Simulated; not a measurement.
# Si2Ge4, a composed functional: a self-consistent calculation at fixed positions

Program: an electronic-structure code (development build), plane waves with its own PAW datasets. The cell is a known structure type with other elements put in, at an estimated volume. It was generated, and needn't be a real material.

## Input

Lengths are in Å, energies in eV and positions fractional. Keys for the starting density, mixing and convergence are left out.

```yaml
crystal:
  lattice:
    - [6.142127, 0.0, 0.0]
    - [0.0, 5.727828, 0.0]
    - [0.0, 0.0, 2.888197]
  atoms:
    - { symbol: Si, position: [0.0, 0.0, 0.0] }
    - { symbol: Si, position: [0.5, 0.5, 0.5] }
    - { symbol: Ge, position: [0.625, 0.17, 0.0] }
    - { symbol: Ge, position: [0.375, 0.83, 0.0] }
    - { symbol: Ge, position: [0.125, 0.33, 0.5] }
    - { symbol: Ge, position: [0.875, 0.67, 0.5] }
kpoints:
  mp_grid: { grid: [3, 3, 6], shift: [0.5, 0.5, 0.5] }
magnetization:
  spin_polarized: false
scf:
  occupations: { method: fermi_dirac }
  lower_state_search: "off"
hamiltonian:
  pseudopotentials: { kind: paw }
  xc: { exchange: { slater: 0.8, rpw86: 0.2 }, correlation: lyp }
basis:
  ecutwfc: 420
```

## Result

- Free energy: -18047.2918 eV per cell, -3007.8820 eV per atom (its zero depends on the PAW datasets)
- Energy extrapolated to zero smearing: -18047.2627 eV per cell
- Valence electrons: 64
- k-points at the start of the run: 12
- Spin: not polarised

Electrons near each atom are the smooth valence density's integral over a sphere (radii in Å: Si 1.40, Ge 1.40). The spheres may overlap, only waves up to 11 Å⁻¹ are summed, and the values aren't ionic charges.

| Atom | Electrons |
|---|---|
| Si 1 | 3.61 |
| Si 2 | 3.61 |
| Ge 3 | 13.11 |
| Ge 4 | 13.11 |
| Ge 5 | 13.11 |
| Ge 6 | 13.11 |

Long-wave Fourier components of the smooth valence density, as its integral over the cell times exp(-iG·r), in electrons:

| h k l | d, Å | Re | Im |
|---|---|---|---|
| 1 1 0 | 4.189 | -11.3 | 0.00 |
| 1 -1 0 | 4.189 | -11.3 | 0.00 |
| 2 0 0 | 3.071 | 2.27 | 0.00 |
| 0 2 0 | 2.864 | -18.3 | 0.00 |
| 2 1 0 | 2.707 | -31.8 | 0.00 |
| 2 -1 0 | 2.707 | 31.8 | 0.00 |
| 1 0 1 | 2.614 | -23.8 | 0.00 |
| 1 0 -1 | 2.614 | -23.8 | 0.00 |
| 1 2 0 | 2.596 | 21.2 | 0.00 |
| 1 -2 0 | 2.596 | -21.2 | 0.00 |
| 0 1 1 | 2.579 | 18.3 | 0.00 |
| 0 1 -1 | 2.579 | 18.3 | 0.00 |
| 1 1 1 | 2.378 | 20.7 | 0.00 |
| 1 1 -1 | 2.378 | 20.7 | 0.00 |

This state isn't known to be the ground state.
